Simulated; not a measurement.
# FeI2, a composed functional: a self-consistent calculation at fixed positions

Program: an electronic-structure code (development build), plane waves with its own PAW datasets. The cell matches entry 9009103 of the Crystallography Open Database, at 0.972 times its volume per atom.

## Input

Lengths are in Å, energies in eV and positions fractional. Keys for the starting density, mixing and convergence are left out.

```yaml
crystal:
  lattice:
    - [2.000698, 3.465307, 0.0]
    - [-2.000698, 3.465307, 0.0]
    - [0.0, 0.0, 6.6855]
  atoms:
    - { symbol: Fe, position: [0.0, 0.0, 0.0] }
    - { symbol: I, position: [0.33333, 0.33334, 0.25] }
    - { symbol: I, position: [0.66667, 0.66666, 0.75] }
kpoints:
  mp_grid: { grid: [5, 5, 3], shift: [0.0, 0.0, 0.5] }
magnetization:
  spin_polarized: false
scf:
  occupations: { method: gaussian, width: 0.1797 }
  lower_state_search: "off"
hamiltonian:
  pseudopotentials: { kind: paw }
  xc: { exchange: slater, correlation: lda }
basis:
  ecutwfc: 420
```

## Result

- Free energy: -19130.3586 eV per cell, -6376.7862 eV per atom (its zero depends on the PAW datasets)
- Energy extrapolated to zero smearing: -19130.3089 eV per cell
- Valence electrons: 50
- k-points at the start of the run: 12
- Spin: not polarised

Electrons near each atom are the smooth valence density's integral over a sphere (radii in Å: Fe 1.40, I 1.40). The spheres may overlap, only waves up to 11 Å⁻¹ are summed, and the values aren't ionic charges.

| Atom | Electrons |
|---|---|
| Fe 1 | 15.20 |
| I 2 | 15.03 |
| I 3 | 15.03 |

Long-wave Fourier components of the smooth valence density, as its integral over the cell times exp(-iG·r), in electrons:

| h k l | d, Å | Re | Im |
|---|---|---|---|
| 0 0 1 | 6.686 | 14.8 | 0.00 |
| 0 1 0 | 3.465 | 1.00 | 0.00 |
| 1 0 0 | 3.465 | 1.00 | 0.00 |
| 1 1 0 | 3.465 | 1.00 | 0.00 |
| 0 0 2 | 3.343 | -9.90 | 0.00 |
| 0 1 1 | 3.077 | -6.29 | 0.00 |
| 0 1 -1 | 3.077 | 29.4 | 0.00 |
| 1 0 1 | 3.077 | -6.29 | 0.00 |
| 1 0 -1 | 3.077 | 29.4 | 0.00 |
| 1 1 1 | 3.077 | 29.4 | 0.00 |
| 1 1 -1 | 3.077 | -6.29 | 0.00 |
| 0 1 2 | 2.406 | 18.0 | 0.00 |
| 0 1 -2 | 2.406 | 17.9 | 0.00 |
| 1 0 2 | 2.406 | 18.0 | 0.00 |

This state isn't known to be the ground state.
